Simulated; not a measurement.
# CrN2Cl2, r2SCANh: a self-consistent calculation at fixed positions

Program: an electronic-structure code (development build), plane waves with its own PAW datasets. The cell is a known structure type with other elements put in, at an estimated volume. It was generated, and needn't be a real material.

## Input

Lengths are in Å, energies in eV and positions fractional. Keys for the starting density, mixing and convergence are left out.

```yaml
crystal:
  lattice:
    - [-3.82347525, 0.0, 0.0]
    - [0.0, -4.00221961, 3.94874049]
    - [0.0, 4.00221961, 3.94874049]
  atoms:
    - { symbol: Cr, position: [0.0, 0.0, 0.0], spin: 3.0 }
    - { symbol: "N", position: [0.0, 0.75, 0.25], spin: 0.0 }
    - { symbol: "N", position: [0.0, 0.25, 0.75], spin: 0.0 }
    - { symbol: Cl, position: [0.5, 0.226, 0.226], spin: 0.0 }
    - { symbol: Cl, position: [0.5, 0.774, 0.774], spin: 0.0 }
kpoints:
  mp_grid: { grid: [3, 2, 2], shift: [0, 0, 0] }
magnetization:
  spin_polarized: true
scf:
  occupations: { method: fermi_dirac }
hamiltonian:
  pseudopotentials: { kind: paw }
  xc: r2scanh
basis:
  ecutwfc: 500
```

## Result

The hybrid ran on the mesh above. Its free energy and density were then corrected to a 5×3×3 mesh, by adding the change that an r2SCAN run showed between the two meshes.

- Free energy: -6314.6489 eV per cell, -1262.9298 eV per atom (its zero depends on the PAW datasets)
- Valence electrons: 38
- k-points at the start of the run: 6
- Spin: collinear
- Total spin moment of the cell: about -2.0 μB

Electrons near each atom are the smooth valence density's integral over a sphere (radii in Å: Cr 1.40, N 1.02, Cl 1.28). The spheres may overlap, only waves up to 11 Å⁻¹ are summed, and the values aren't ionic charges. The spin moments are the program's own, from other spheres that don't overlap.

| Atom | Electrons | Spin moment, μB |
|---|---|---|
| Cr 1 | 13.08 | 2.66 |
| N 2 | 4.21 | -1.89 |
| N 3 | 4.21 | -1.89 |
| Cl 4 | 6.14 | -0.15 |
| Cl 5 | 6.14 | -0.15 |

Long-wave Fourier components of the smooth valence density, as its integral over the cell times exp(-iG·r), in electrons:

| h k l | d, Å | Re | Im |
|---|---|---|---|
| 0 0 1 | 5.622 | 13.7 | 0.00 |
| 0 1 0 | 5.622 | 13.7 | 0.00 |
| 0 1 -1 | 4.002 | 12.4 | 0.00 |
| 0 1 1 | 3.949 | 9.33 | 0.00 |
| 1 0 0 | 3.824 | 8.78 | 0.00 |
| 1 0 1 | 3.162 | 8.40 | 0.00 |
| 1 0 -1 | 3.162 | 8.40 | 0.00 |
| 1 1 0 | 3.162 | 8.40 | 0.00 |
| 1 -1 0 | 3.162 | 8.40 | 0.00 |
| 0 0 2 | 2.811 | -3.08 | 0.00 |
| 0 2 0 | 2.811 | -3.08 | 0.00 |
| 1 1 -1 | 2.765 | -3.27 | 0.00 |
| 1 -1 1 | 2.765 | -3.27 | 0.00 |
| 1 1 1 | 2.747 | 20.5 | 0.00 |

This state isn't known to be the ground state. A hybrid can settle in a wrong state on a partly filled d or f shell, so these values are doubtful.
